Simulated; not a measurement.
# AgTl, PBE: a self-consistent calculation at fixed positions

Program: an electronic-structure code (development build), plane waves with its own PAW datasets. The cell is a known structure type with other elements put in, then strained and with its atoms displaced. It was generated, and needn't be a real material.

## Input

Lengths are in Å, energies in eV and positions fractional. Keys for the starting density, mixing and convergence are left out.

```yaml
crystal:
  lattice:
    - [3.636381, 0.040781, 0.023009]
    - [0.040781, 3.654596, 0.016826]
    - [0.023009, 0.016826, 3.557319]
  atoms:
    - { symbol: Ag, position: [0.901804, 0.014079, 0.943471] }
    - { symbol: Tl, position: [0.570749, 0.468218, 0.476498] }
kpoints:
  mp_grid: { grid: [5, 5, 5], shift: [0.0, 0.5, 0.0] }
magnetization:
  spin_polarized: false
scf:
  occupations: { method: fermi_dirac }
  lower_state_search: "off"
hamiltonian:
  pseudopotentials: { kind: paw }
  xc: pbe
basis:
  ecutwfc: 420
```

## Result

- Free energy: -19034.0295 eV per cell, -9517.0147 eV per atom (its zero depends on the PAW datasets)
- Energy extrapolated to zero smearing: -19034.0189 eV per cell
- Valence electrons: 32
- k-points at the start of the run: 63
- Spin: not polarised

Electrons near each atom are the smooth valence density's integral over a sphere (radii in Å: Ag 1.40, Tl 1.40). The spheres may overlap, only waves up to 11 Å⁻¹ are summed, and the values aren't ionic charges.

| Atom | Electrons |
|---|---|
| Ag 1 | 18.05 |
| Tl 2 | 11.34 |

Long-wave Fourier components of the smooth valence density, as its integral over the cell times exp(-iG·r), in electrons:

| h k l | d, Å | Re | Im |
|---|---|---|---|
| 0 1 0 | 3.654 | 6.07 | -2.92 |
| 1 0 0 | 3.635 | 4.12 | 11.8 |
| 0 0 1 | 3.557 | 5.17 | 3.70 |
| 1 1 0 | 2.606 | 15.4 | 4.28 |
| 0 1 1 | 2.560 | 16.0 | 4.84 |
| 1 0 1 | 2.559 | 11.6 | 7.51 |
| 1 -1 0 | 2.549 | 12.9 | 3.80 |
| 0 1 -1 | 2.537 | 15.5 | -4.43 |
| 1 0 -1 | 2.527 | 15.2 | -0.26 |
| 1 1 1 | 2.118 | 1.50 | 7.39 |
| 1 1 -1 | 2.087 | 4.91 | 3.10 |
| 1 -1 1 | 2.074 | 0.70 | 9.62 |
| 1 -1 -1 | 2.069 | 5.38 | 5.91 |
| 0 2 0 | 1.827 | 10.1 | -0.07 |

This state isn't known to be the ground state.
